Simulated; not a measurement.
# TmF3Rb, PBEsol +U with spin-orbit coupling: a self-consistent calculation at fixed positions

Program: an electronic-structure code (development build), plane waves with its own PAW datasets. The cell is a known structure type with other elements put in, at an estimated volume. It was generated, and needn't be a real material.

## Input

Lengths are in Å, energies in eV and positions fractional. Keys for the starting density, mixing and convergence are left out.

```yaml
crystal:
  lattice:
    - [4.7850313, 0.0, 0.0]
    - [0.0, 4.7850313, 0.0]
    - [0.0, 0.0, 4.7850313]
  atoms:
    - { symbol: Tm, position: [0.0, 0.0, 0.0] }
    - { symbol: F, position: [0.5, 0.0, 0.0] }
    - { symbol: F, position: [0.0, 0.5, 0.0] }
    - { symbol: F, position: [0.0, 0.0, 0.5] }
    - { symbol: Rb, position: [0.5, 0.5, 0.5] }
kpoints:
  mp_grid: { grid: [4, 4, 4], shift: [0.5, 0.5, 0.5] }
magnetization:
  noncollinear: true
  spin_orbit: true
scf:
  occupations: { method: gaussian, width: 0.0129 }
hamiltonian:
  pseudopotentials: { kind: paw_fr }
  xc: pbesol
  hubbard:
    projectors: all-electron-ortho-atomic
    sites: [{ species: Tm, l: f, u_eff: 3.04 }]
basis:
  ecutwfc: 420
```

## Result

- Free energy: -18435.8222 eV per cell, -3687.1644 eV per atom (its zero depends on the PAW datasets)
- Energy extrapolated to zero smearing: -18435.8205 eV per cell
- Valence electrons: 53
- k-points at the start of the run: 32 (the crystal's symmetry wasn't imposed)
- Spin: spinor wavefunctions, with every site's spin moment under 0.01 μB

Electrons near each atom are the smooth valence density's integral over a sphere (radii in Å: Tm 1.40, F 0.96, Rb 1.40). The spheres may overlap, only waves up to 11 Å⁻¹ are summed, and the values aren't ionic charges.

| Atom | Electrons |
|---|---|
| Tm 1 | 20.84 |
| F 2 | 6.66 |
| F 3 | 6.66 |
| F 4 | 6.66 |
| Rb 5 | 7.41 |

Eigenvalues of the Hubbard occupation matrices (spin and orbital together):

- Tm 1 4f: 0.38 0.38 1.00 1.00 1.00 1.00 1.00 1.00 1.00 1.00 1.00 1.00 1.00 1.00

Long-wave Fourier components of the smooth valence density, as its integral over the cell times exp(-iG·r), in electrons:

| h k l | d, Å | Re | Im |
|---|---|---|---|
| 0 0 1 | 4.785 | 19.4 | 0.00 |
| 0 1 0 | 4.785 | 19.4 | 0.00 |
| 1 0 0 | 4.785 | 19.4 | 0.00 |
| 0 1 1 | 3.384 | 15.8 | 0.00 |
| 0 1 -1 | 3.384 | 15.8 | 0.00 |
| 1 0 1 | 3.384 | 15.8 | 0.00 |
| 1 0 -1 | 3.384 | 15.8 | 0.00 |
| 1 1 0 | 3.384 | 15.8 | 0.00 |
| 1 -1 0 | 3.384 | 15.8 | 0.00 |
| 1 1 1 | 2.763 | -4.37 | 0.00 |
| 1 1 -1 | 2.763 | -4.37 | 0.00 |
| 1 -1 1 | 2.763 | -4.37 | 0.00 |
| 1 -1 -1 | 2.763 | -4.37 | 0.00 |
| 0 0 2 | 2.393 | 30.8 | 0.00 |

A later search on this cell and these settings reached a state 161 meV per atom lower, so the state above isn't the ground state. An open f shell has many self-consistent states, and a run often ends in a higher one.
